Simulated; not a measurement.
# CuZr2Sb3, PBE: a self-consistent calculation at fixed positions

Program: an electronic-structure code (development build), plane waves with its own PAW datasets. The cell is strained, with displaced atoms. It was generated, and needn't be a real material.

## Input

Lengths are in Å, energies in eV and positions fractional. Keys for the starting density, mixing and convergence are left out.

```yaml
crystal:
  lattice:
    - [4.098754, -0.042982, 0.041423]
    - [-0.042982, 4.028731, 0.085664]
    - [0.091427, 0.189074, 8.711835]
  atoms:
    - { symbol: Cu, position: [0.012996, 0.935389, 0.019725] }
    - { symbol: Zr, position: [0.992923, 0.475336, 0.737779] }
    - { symbol: Zr, position: [0.538666, 0.994076, 0.290326] }
    - { symbol: Sb, position: [0.478428, 0.537401, 0.010441] }
    - { symbol: Sb, position: [0.026784, 0.49466, 0.399096] }
    - { symbol: Sb, position: [0.468268, 0.98037, 0.638002] }
kpoints:
  mp_grid: { grid: [5, 5, 2], shift: [0.5, 0.5, 0.0] }
magnetization:
  spin_polarized: false
scf:
  occupations: { method: fermi_dirac, width: 0.0157 }
  lower_state_search: "off"
hamiltonian:
  pseudopotentials: { kind: paw }
  xc: pbe
basis:
  ecutwfc: 420
```

## Result

- Free energy: -34448.4538 eV per cell, -5741.4090 eV per atom (its zero depends on the PAW datasets)
- Energy extrapolated to zero smearing: -34448.4513 eV per cell
- Valence electrons: 88
- k-points at the start of the run: 26
- Spin: not polarised

Electrons near each atom are the smooth valence density's integral over a sphere (radii in Å: Cu 1.40, Zr 1.40, Sb 1.40). The spheres may overlap, only waves up to 11 Å⁻¹ are summed, and the values aren't ionic charges.

| Atom | Electrons |
|---|---|
| Cu 1 | 18.39 |
| Zr 2 | 9.94 |
| Zr 3 | 9.91 |
| Sb 4 | 13.16 |
| Sb 5 | 13.21 |
| Sb 6 | 13.20 |

Long-wave Fourier components of the smooth valence density, as its integral over the cell times exp(-iG·r), in electrons:

| h k l | d, Å | Re | Im |
|---|---|---|---|
| 0 0 1 | 8.704 | 8.28 | -0.50 |
| 0 0 2 | 4.352 | 13.5 | -3.19 |
| 1 0 0 | 4.097 | 5.60 | -4.62 |
| 0 1 0 | 4.025 | 4.26 | 9.02 |
| 1 0 1 | 3.738 | 6.58 | -1.44 |
| 0 1 1 | 3.715 | 5.90 | 6.80 |
| 1 0 -1 | 3.677 | 3.28 | 0.69 |
| 0 1 -1 | 3.595 | 3.74 | 9.15 |
| 0 1 2 | 3.021 | 3.73 | -7.56 |
| 1 0 2 | 3.015 | 7.15 | 6.94 |
| 1 0 -2 | 2.952 | 9.97 | -14.6 |
| 1 -1 0 | 2.903 | -7.38 | -0.39 |
| 0 0 3 | 2.901 | 37.3 | -12.1 |
| 0 1 -2 | 2.893 | -1.61 | 23.1 |

This state isn't known to be the ground state.
